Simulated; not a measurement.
# Al4Nb4, PBE: a self-consistent calculation at fixed positions

Program: an electronic-structure code (development build), plane waves with its own PAW datasets. The cell is a known structure type with other elements put in, then strained and with its atoms displaced. It was generated, and needn't be a real material.

## Input

Lengths are in Å, energies in eV and positions fractional. Keys for the starting density, mixing and convergence are left out.

```yaml
crystal:
  lattice:
    - [6.054681, 0.043883, 0.101392]
    - [0.039569, 4.90372, 0.000952]
    - [0.05974, 0.000622, 3.523607]
  atoms:
    - { symbol: Al, position: [0.248919, 0.014076, 0.223783] }
    - { symbol: Al, position: [0.741177, 0.012665, 0.739219] }
    - { symbol: Al, position: [0.750989, 0.480233, 0.751093] }
    - { symbol: Al, position: [0.248539, 0.494365, 0.220005] }
    - { symbol: Nb, position: [0.597129, 0.240842, 0.254966] }
    - { symbol: Nb, position: [0.401474, 0.74449, 0.725314] }
    - { symbol: Nb, position: [0.092827, 0.237983, 0.743092] }
    - { symbol: Nb, position: [0.888469, 0.742337, 0.242735] }
kpoints:
  mp_grid: { grid: [3, 4, 5], shift: [0.5, 0.5, 0.5] }
magnetization:
  spin_polarized: false
scf:
  occupations: { method: fermi_dirac }
  lower_state_search: "off"
hamiltonian:
  pseudopotentials: { kind: paw }
  xc: pbe
basis:
  ecutwfc: 420
```

## Result

- Free energy: -20347.9588 eV per cell, -2543.4948 eV per atom (its zero depends on the PAW datasets)
- Energy extrapolated to zero smearing: -20347.9030 eV per cell
- Valence electrons: 64
- k-points at the start of the run: 30
- Spin: not polarised

Electrons near each atom are the smooth valence density's integral over a sphere (radii in Å: Al 1.40, Nb 1.40). The spheres may overlap, only waves up to 11 Å⁻¹ are summed, and the values aren't ionic charges.

| Atom | Electrons |
|---|---|
| Al 1 | 3.72 |
| Al 2 | 3.85 |
| Al 3 | 3.78 |
| Al 4 | 3.62 |
| Nb 5 | 12.22 |
| Nb 6 | 12.00 |
| Nb 7 | 12.16 |
| Nb 8 | 11.98 |

Long-wave Fourier components of the smooth valence density, as its integral over the cell times exp(-iG·r), in electrons:

| h k l | d, Å | Re | Im |
|---|---|---|---|
| 1 0 0 | 6.051 | -0.46 | 0.96 |
| 0 1 0 | 4.903 | 0.51 | -0.58 |
| 1 1 0 | 3.839 | -0.27 | -0.73 |
| 1 -1 0 | 3.781 | 0.24 | 0.39 |
| 0 0 1 | 3.522 | -1.19 | -0.05 |
| 1 0 1 | 3.090 | 15.1 | 1.22 |
| 2 0 0 | 3.026 | 6.04 | 0.36 |
| 1 0 -1 | 3.000 | -12.7 | 0.00 |
| 0 1 -1 | 2.861 | -0.15 | -0.44 |
| 0 1 1 | 2.861 | 0.01 | -0.03 |
| 1 1 1 | 2.623 | 18.0 | 2.58 |
| 1 -1 1 | 2.605 | -17.6 | -0.68 |
| 2 1 0 | 2.593 | -21.5 | -2.47 |
| 1 1 -1 | 2.568 | -18.8 | -0.66 |

This state isn't known to be the ground state.
